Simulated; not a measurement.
# CdHg2Se4, PBE: a self-consistent calculation at fixed positions

Program: an electronic-structure code (development build), plane waves with its own PAW datasets. The cell is a known structure type with other elements put in, then strained and with its atoms displaced. It was generated, and needn't be a real material.

## Input

Lengths are in Å, energies in eV and positions fractional. Keys for the starting density, mixing and convergence are left out.

```yaml
crystal:
  lattice:
    - [0.00621, 5.801445, 0.003122]
    - [5.799189, 0.00621, -0.013862]
    - [2.916551, 2.900708, -5.798834]
  atoms:
    - { symbol: Cd, position: [0.003777, 0.988822, 0.005001] }
    - { symbol: Hg, position: [0.482282, 0.489001, 0.997157] }
    - { symbol: Hg, position: [0.725869, 0.241249, 0.507654] }
    - { symbol: Se, position: [0.372459, 0.379962, 0.729233] }
    - { symbol: Se, position: [0.619403, 0.110734, 0.248746] }
    - { symbol: Se, position: [0.883316, 0.885769, 0.740049] }
    - { symbol: Se, position: [0.12247, 0.610412, 0.261416] }
kpoints:
  mp_grid: { grid: [4, 4, 3], shift: [0.0, 0.5, 0.5] }
magnetization:
  spin_polarized: false
scf:
  occupations: { method: fermi_dirac }
  lower_state_search: "off"
hamiltonian:
  pseudopotentials: { kind: paw }
  xc: pbe
basis:
  ecutwfc: 420
```

## Result

- Free energy: -57757.2876 eV per cell, -8251.0411 eV per atom (its zero depends on the PAW datasets)
- Energy extrapolated to zero smearing: -57757.1991 eV per cell
- Valence electrons: 124
- k-points at the start of the run: 24
- Spin: not polarised

Electrons near each atom are the smooth valence density's integral over a sphere (radii in Å: Cd 1.40, Hg 1.40, Se 1.40). The spheres may overlap, only waves up to 11 Å⁻¹ are summed, and the values aren't ionic charges.

| Atom | Electrons |
|---|---|
| Cd 1 | 18.93 |
| Hg 2 | 18.70 |
| Hg 3 | 18.81 |
| Se 4 | 15.10 |
| Se 5 | 15.01 |
| Se 6 | 14.99 |
| Se 7 | 15.04 |

Long-wave Fourier components of the smooth valence density, as its integral over the cell times exp(-iG·r), in electrons:

| h k l | d, Å | Re | Im |
|---|---|---|---|
| 0 0 1 | 5.793 | 14.0 | 0.47 |
| 0 1 1 | 5.196 | 2.09 | 16.3 |
| 1 0 0 | 5.190 | -1.56 | 13.4 |
| 1 0 1 | 5.185 | 2.48 | -17.3 |
| 0 1 0 | 5.176 | 1.64 | -17.0 |
| 1 1 1 | 4.106 | 15.7 | 2.25 |
| 1 -1 0 | 4.097 | 15.8 | 0.15 |
| 1 1 2 | 3.354 | 45.2 | -41.8 |
| 1 -1 -1 | 3.352 | 39.0 | -45.0 |
| 1 1 0 | 3.346 | 39.8 | 52.0 |
| 1 -1 1 | 3.339 | 40.5 | 45.7 |
| 0 1 2 | 3.222 | -2.37 | -14.4 |
| 1 0 -1 | 3.217 | 3.06 | -13.5 |
| 1 0 2 | 3.213 | -0.15 | 12.6 |

This state isn't known to be the ground state.
